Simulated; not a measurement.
# H4S2, r2SCAN: a self-consistent calculation at fixed positions

Program: an electronic-structure code (development build), plane waves with its own PAW datasets. The cell is strained, with displaced atoms. It was generated, and needn't be a real material.

## Input

Lengths are in Å, energies in eV and positions fractional. Keys for the starting density, mixing and convergence are left out.

```yaml
crystal:
  lattice:
    - [-5.767719, 2.883439, 2.882808]
    - [2.884546, -0.001548, 2.88573]
    - [2.88348, 2.883161, -0.000482]
  atoms:
    - { symbol: H, position: [0.114867, 0.404647, 0.370133] }
    - { symbol: H, position: [0.631183, 0.923699, 0.858614] }
    - { symbol: H, position: [0.38418, 0.139695, 0.108382] }
    - { symbol: H, position: [0.892101, 0.639866, 0.597708] }
    - { symbol: S, position: [0.019064, 0.010545, 0.996148] }
    - { symbol: S, position: [0.495423, 0.501359, 0.460637] }
kpoints:
  mp_grid: { grid: [3, 5, 5], shift: [0.5, 0.5, 0.5] }
magnetization:
  spin_polarized: false
scf:
  occupations: { method: cold, width: 0.1685 }
  lower_state_search: "off"
hamiltonian:
  pseudopotentials: { kind: paw }
  xc: r2scan
basis:
  ecutwfc: 500
```

## Result

- Free energy: -1865.8833 eV per cell, -310.9805 eV per atom (its zero depends on the PAW datasets)
- Energy extrapolated to zero smearing: -1865.8895 eV per cell
- Valence electrons: 16
- k-points at the start of the run: 38
- Spin: not polarised

Electrons near each atom are the smooth valence density's integral over a sphere (radii in Å: H 0.66, S 1.32). The spheres may overlap, only waves up to 11 Å⁻¹ are summed, and the values aren't ionic charges.

| Atom | Electrons |
|---|---|
| H 1 | 0.37 |
| H 2 | 0.37 |
| H 3 | 0.37 |
| H 4 | 0.36 |
| S 5 | 4.82 |
| S 6 | 4.81 |

Long-wave Fourier components of the smooth valence density, as the integral over the cell of the density times exp(-iG·r), in electrons:

| h k l | d, Å | Re | Im |
|---|---|---|---|
| 1 0 0 | 6.659 | 0.04 | -0.71 |
| 0 1 0 | 3.481 | 0.03 | -0.25 |
| 0 0 1 | 3.478 | 0.04 | -0.72 |
| 1 -1 -1 | 3.478 | 0.14 | 0.45 |
| 1 -1 0 | 3.332 | 5.61 | -0.11 |
| 1 0 -1 | 3.330 | 5.59 | -1.03 |
| 0 1 1 | 3.330 | 6.02 | 0.57 |
| 2 0 0 | 3.329 | 5.98 | -0.54 |
| 1 1 0 | 2.885 | 2.73 | 0.06 |
| 2 -1 -1 | 2.884 | 2.68 | -0.94 |
| 1 0 1 | 2.884 | 2.62 | 0.28 |
| 2 -1 0 | 2.647 | -0.09 | -0.48 |
| 2 0 -1 | 2.647 | -0.17 | -0.09 |
| 1 1 1 | 2.646 | 0.01 | -0.75 |

This state isn't known to be the ground state.
